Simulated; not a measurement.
# CoO3Bi, PBE: a self-consistent calculation at fixed positions

Program: an electronic-structure code (development build), plane waves with its own PAW datasets. The cell is a known structure type with other elements put in, at an estimated volume. It was generated, and needn't be a real material.

## Input

Lengths are in Å, energies in eV and positions fractional. Keys for the starting density, mixing and convergence are left out.

```yaml
crystal:
  lattice:
    - [3.96550868, 0.0, 0.0]
    - [0.0, 3.96550868, 0.0]
    - [0.0, 0.0, 3.96550868]
  atoms:
    - { symbol: Co, position: [0.0, 0.0, 0.0], spin: 0.22 }
    - { symbol: O, position: [0.5, 0.0, 0.0] }
    - { symbol: O, position: [0.0, 0.5, 0.0] }
    - { symbol: O, position: [0.0, 0.0, 0.5] }
    - { symbol: Bi, position: [0.5, 0.5, 0.5] }
kpoints:
  mp_grid: { grid: [5, 5, 5], shift: [0.5, 0.5, 0.5] }
magnetization:
  spin_polarized: true
scf:
  occupations: { method: fermi_dirac, width: 0.0216 }
hamiltonian:
  pseudopotentials: { kind: paw }
  xc: pbe
basis:
  ecutwfc: 420
```

## Result

- Free energy: -19221.6756 eV per cell, -3844.3351 eV per atom (its zero depends on the PAW datasets)
- Valence electrons: 50
- Spin: collinear
- Total spin moment of the cell: about 1.7 μB

Electrons near each atom are the smooth valence density's integral over a sphere (radii in Å: Co 1.39, O 0.95, Bi 1.40). The spheres may overlap, only waves up to 11 Å⁻¹ are summed, and the values aren't ionic charges. The spin moments are the program's own, from other spheres that don't overlap.

| Atom | Electrons | Spin moment, μB |
|---|---|---|
| Co 1 | 17.13 | 1.49 |
| O 2 | 5.57 | 0.05 |
| O 3 | 5.57 | 0.05 |
| O 4 | 5.57 | 0.05 |
| Bi 5 | 12.32 | -0.01 |

Long-wave Fourier components of the smooth valence density, as the integral over the cell of the density times exp(-iG·r), in electrons:

| h k l | d, Å | Re | Im |
|---|---|---|---|
| 0 0 1 | 3.966 | 9.19 | 0.00 |
| 0 1 0 | 3.966 | 9.19 | 0.00 |
| 1 0 0 | 3.966 | 9.19 | 0.00 |
| 0 1 1 | 2.804 | 14.9 | 0.00 |
| 0 1 -1 | 2.804 | 14.9 | 0.00 |
| 1 0 1 | 2.804 | 14.9 | 0.00 |
| 1 0 -1 | 2.804 | 14.9 | 0.00 |
| 1 1 0 | 2.804 | 14.9 | 0.00 |
| 1 -1 0 | 2.804 | 14.9 | 0.00 |
| 1 1 1 | 2.289 | -5.58 | 0.00 |
| 1 1 -1 | 2.289 | -5.58 | 0.00 |
| 1 -1 1 | 2.289 | -5.58 | 0.00 |
| 1 -1 -1 | 2.289 | -5.58 | 0.00 |
| 0 0 2 | 1.983 | 22.6 | 0.00 |

This state isn't known to be the ground state.
